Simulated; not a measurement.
# HoRh3B, PBEsol with spin-orbit coupling: a self-consistent calculation at fixed positions

Program: an electronic-structure code (development build), plane waves with its own PAW datasets. The cell is strained, with displaced atoms. It was generated, and needn't be a real material.

## Input

Lengths are in Å, energies in eV and positions fractional. Keys for the starting density, mixing and convergence are left out.

```yaml
crystal:
  lattice:
    - [4.090553, 0.06685, 0.098781]
    - [0.06685, 4.124472, 0.043236]
    - [0.098781, 0.043236, 4.12074]
  atoms:
    - { symbol: Ho, position: [0.985907, 0.94529, 0.01312], spin: 4, spin_axis: [0.02396, 0.01049, 0.99966] }
    - { symbol: Rh, position: [0.013098, 0.490807, 0.49885], spin: -1, spin_axis: [0.02396, 0.01049, 0.99966] }
    - { symbol: Rh, position: [0.473445, 0.955559, 0.506917], spin: 1, spin_axis: [0.02396, 0.01049, 0.99966] }
    - { symbol: Rh, position: [0.518945, 0.430415, 0.0262], spin: -1, spin_axis: [0.02396, 0.01049, 0.99966] }
    - { symbol: B, position: [0.563631, 0.550871, 0.478723] }
kpoints:
  mp_grid: { grid: [5, 5, 5], shift: [0.5, 0.0, 0.0] }
magnetization:
  noncollinear: true
  spin_orbit: true
scf:
  occupations: { method: fermi_dirac }
hamiltonian:
  pseudopotentials: { kind: paw_fr }
  xc: pbesol
basis:
  ecutwfc: 420
```

## Result

- Free energy: -30396.8607 eV per cell, -6079.3721 eV per atom (its zero depends on the PAW datasets)
- Energy extrapolated to zero smearing: -30396.7805 eV per cell
- Valence electrons: 75
- k-points at the start of the run: 125
- Spin: spinor wavefunctions
- Total spin moment of the cell: about (-2.2, -1.8, 2.5) μB

Electrons near each atom are the smooth valence density's integral over a sphere (radii in Å: Ho 1.40, Rh 1.40, B 1.15). The spheres may overlap, only waves up to 11 Å⁻¹ are summed, and the values aren't ionic charges. The spin moments are the program's own, under a smooth weight round each atom that overlaps its neighbours', so an atom can show some of a neighbour's spin and they needn't add up to the total.

| Atom | Electrons | Spin moment (x, y, z), μB |
|---|---|---|
| Ho 1 | 19.10 | -2.03, -1.69, 2.32 |
| Rh 2 | 16.69 | -0.03, -0.03, 0.04 |
| Rh 3 | 16.81 | -0.03, -0.02, 0.03 |
| Rh 4 | 16.57 | -0.03, -0.03, 0.04 |
| B 5 | 4.31 | -0.01, -0.01, 0.01 |

Long-wave Fourier components of the smooth valence density, as its integral over the cell times exp(-iG·r), in electrons:

| h k l | d, Å | Re | Im |
|---|---|---|---|
| 0 1 0 | 4.122 | 0.92 | 3.43 |
| 0 0 1 | 4.117 | 0.84 | -3.31 |
| 1 0 0 | 4.085 | 1.38 | 0.53 |
| 1 0 1 | 2.971 | 4.43 | 4.79 |
| 1 1 0 | 2.949 | 3.00 | 3.58 |
| 0 1 1 | 2.942 | 4.25 | -1.49 |
| 0 1 -1 | 2.884 | 5.05 | -3.91 |
| 1 -1 0 | 2.857 | 2.17 | -6.19 |
| 1 0 -1 | 2.833 | 3.42 | 4.05 |
| 1 1 1 | 2.454 | 35.5 | 9.16 |
| 1 -1 1 | 2.369 | 32.5 | -11.7 |
| 1 1 -1 | 2.344 | 31.9 | 13.6 |
| 1 -1 -1 | 2.326 | 33.8 | -6.60 |
| 0 2 0 | 2.061 | 25.1 | 15.5 |

This state isn't known to be the ground state. An open f shell has many self-consistent states, and a run often ends in a higher one.
